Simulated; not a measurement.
# Mg4Se4, a composed functional: a self-consistent calculation at fixed positions

Program: an electronic-structure code (development build), plane waves with its own PAW datasets. The cell is a known structure type with other elements put in, at an estimated volume, with no exact symmetry. It was generated, and needn't be a real material.

## Input

Lengths are in Å, energies in eV and positions fractional. Keys for the starting density, mixing and convergence are left out.

```yaml
crystal:
  lattice:
    - [-2.72467688, 5.40473921, 2.73525967]
    - [2.59576032, -2.68577886, 5.30842029]
    - [2.71434859, 2.71863799, -0.04286507]
  atoms:
    - { symbol: Mg, position: [0.974984, 0.992527, 0.020849] }
    - { symbol: Mg, position: [0.968491, 0.49442, 0.513175] }
    - { symbol: Mg, position: [0.507284, 0.757381, 0.739596] }
    - { symbol: Mg, position: [0.547242, 0.273104, 0.170366] }
    - { symbol: Se, position: [0.21114, 0.357897, 0.857333] }
    - { symbol: Se, position: [0.203391, 0.867998, 0.370028] }
    - { symbol: Se, position: [0.75183, 0.1504, 0.601179] }
    - { symbol: Se, position: [0.75118, 0.639411, 0.155676] }
kpoints:
  mp_grid: { grid: [3, 3, 5], shift: [0.5, 0.0, 0.5] }
magnetization:
  spin_polarized: false
scf:
  occupations: { method: cold, width: 0.1586 }
  lower_state_search: "off"
hamiltonian:
  pseudopotentials: { kind: paw }
  xc: { exchange: r2scan, correlation: pbesol }
basis:
  ecutwfc: 500
```

## Result

- Free energy: -29660.8043 eV per cell, -3707.6005 eV per atom (its zero depends on the PAW datasets)
- Energy extrapolated to zero smearing: -29660.8043 eV per cell
- Valence electrons: 104
- k-points at the start of the run: 23
- Spin: not polarised

Electrons near each atom are the smooth valence density's integral over a sphere (radii in Å: Mg 1.40, Se 1.40). The spheres may overlap, only waves up to 11 Å⁻¹ are summed, and the values aren't ionic charges.

| Atom | Electrons |
|---|---|
| Mg 1 | 9.11 |
| Mg 2 | 9.12 |
| Mg 3 | 8.77 |
| Mg 4 | 8.95 |
| Se 5 | 15.24 |
| Se 6 | 15.26 |
| Se 7 | 15.42 |
| Se 8 | 15.41 |

Long-wave Fourier components of the smooth valence density, as its integral over the cell times exp(-iG·r), in electrons:

| h k l | d, Å | Re | Im |
|---|---|---|---|
| 0 1 0 | 6.400 | -1.00 | -1.06 |
| 1 0 0 | 6.286 | 8.23 | 6.95 |
| 1 -1 0 | 4.909 | -0.49 | -1.92 |
| 1 1 0 | 4.155 | 3.24 | -1.87 |
| 0 0 1 | 3.685 | -0.68 | -1.74 |
| 1 0 1 | 3.662 | 1.67 | -3.53 |
| 1 -1 1 | 3.276 | -3.39 | -2.81 |
| 0 1 1 | 3.233 | 7.27 | -3.75 |
| 0 2 0 | 3.200 | -8.77 | 4.37 |
| 0 1 -1 | 3.155 | -17.8 | -0.84 |
| 2 0 0 | 3.143 | -15.6 | -11.0 |
| 1 1 1 | 3.089 | -14.0 | -3.79 |
| 1 -2 0 | 3.064 | -15.3 | -6.34 |
| 2 -1 0 | 3.026 | 2.94 | -3.44 |

This state isn't known to be the ground state.
